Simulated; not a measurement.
# PbSe, PBEsol with spin-orbit coupling: a self-consistent calculation at fixed positions

Program: an electronic-structure code (development build), plane waves with its own PAW datasets. The cell matches entry 9011359 of the Crystallography Open Database, at 1.003 times its volume per atom.

## Input

Lengths are in Å, energies in eV and positions fractional. Keys for the starting density, mixing and convergence are left out.

```yaml
crystal:
  lattice:
    - [0.0, 3.055623, 3.055623]
    - [3.055623, 0.0, 3.055623]
    - [3.055623, 3.055623, 0.0]
  atoms:
    - { symbol: Pb, position: [0.0, 0.0, 0.0] }
    - { symbol: Se, position: [0.5, 0.5, 0.5] }
kpoints:
  mp_grid: { grid: [5, 5, 5], shift: [0.0, 0.0, 0.0] }
magnetization:
  noncollinear: true
  spin_orbit: true
scf:
  occupations: { method: fermi_dirac, width: 0.0123 }
hamiltonian:
  pseudopotentials: { kind: paw_fr }
  xc: pbesol
basis:
  ecutwfc: 420
```

## Result

- Free energy: -17217.9966 eV per cell, -8608.9983 eV per atom (its zero depends on the PAW datasets)
- Energy extrapolated to zero smearing: -17217.9966 eV per cell
- Valence electrons: 30
- k-points at the start of the run: 10
- Spin: spinor wavefunctions, with every site's spin moment under 0.01 μB

Electrons near each atom are the smooth valence density's integral over a sphere (radii in Å: Pb 1.40, Se 1.40). The spheres may overlap, only waves up to 11 Å⁻¹ are summed, and the values aren't ionic charges.

| Atom | Electrons |
|---|---|
| Pb 1 | 11.89 |
| Se 2 | 14.89 |

Long-wave Fourier components of the smooth valence density, as its integral over the cell times exp(-iG·r), in electrons:

| h k l | d, Å | Re | Im |
|---|---|---|---|
| 0 0 1 | 3.528 | -3.34 | 0.00 |
| 0 1 0 | 3.528 | -3.34 | 0.00 |
| 1 0 0 | 3.528 | -3.34 | 0.00 |
| 1 1 1 | 3.528 | -3.34 | 0.00 |
| 0 1 1 | 3.056 | 18.6 | 0.00 |
| 1 0 1 | 3.056 | 18.6 | 0.00 |
| 1 1 0 | 3.056 | 18.6 | 0.00 |
| 0 1 -1 | 2.161 | 13.2 | 0.00 |
| 1 0 -1 | 2.161 | 13.2 | 0.00 |
| 1 1 2 | 2.161 | 13.2 | 0.00 |
| 1 2 1 | 2.161 | 13.2 | 0.00 |
| 1 -1 0 | 2.161 | 13.2 | 0.00 |
| 2 1 1 | 2.161 | 13.2 | 0.00 |
| 0 2 1 | 1.843 | -3.45 | 0.00 |

This state isn't known to be the ground state.
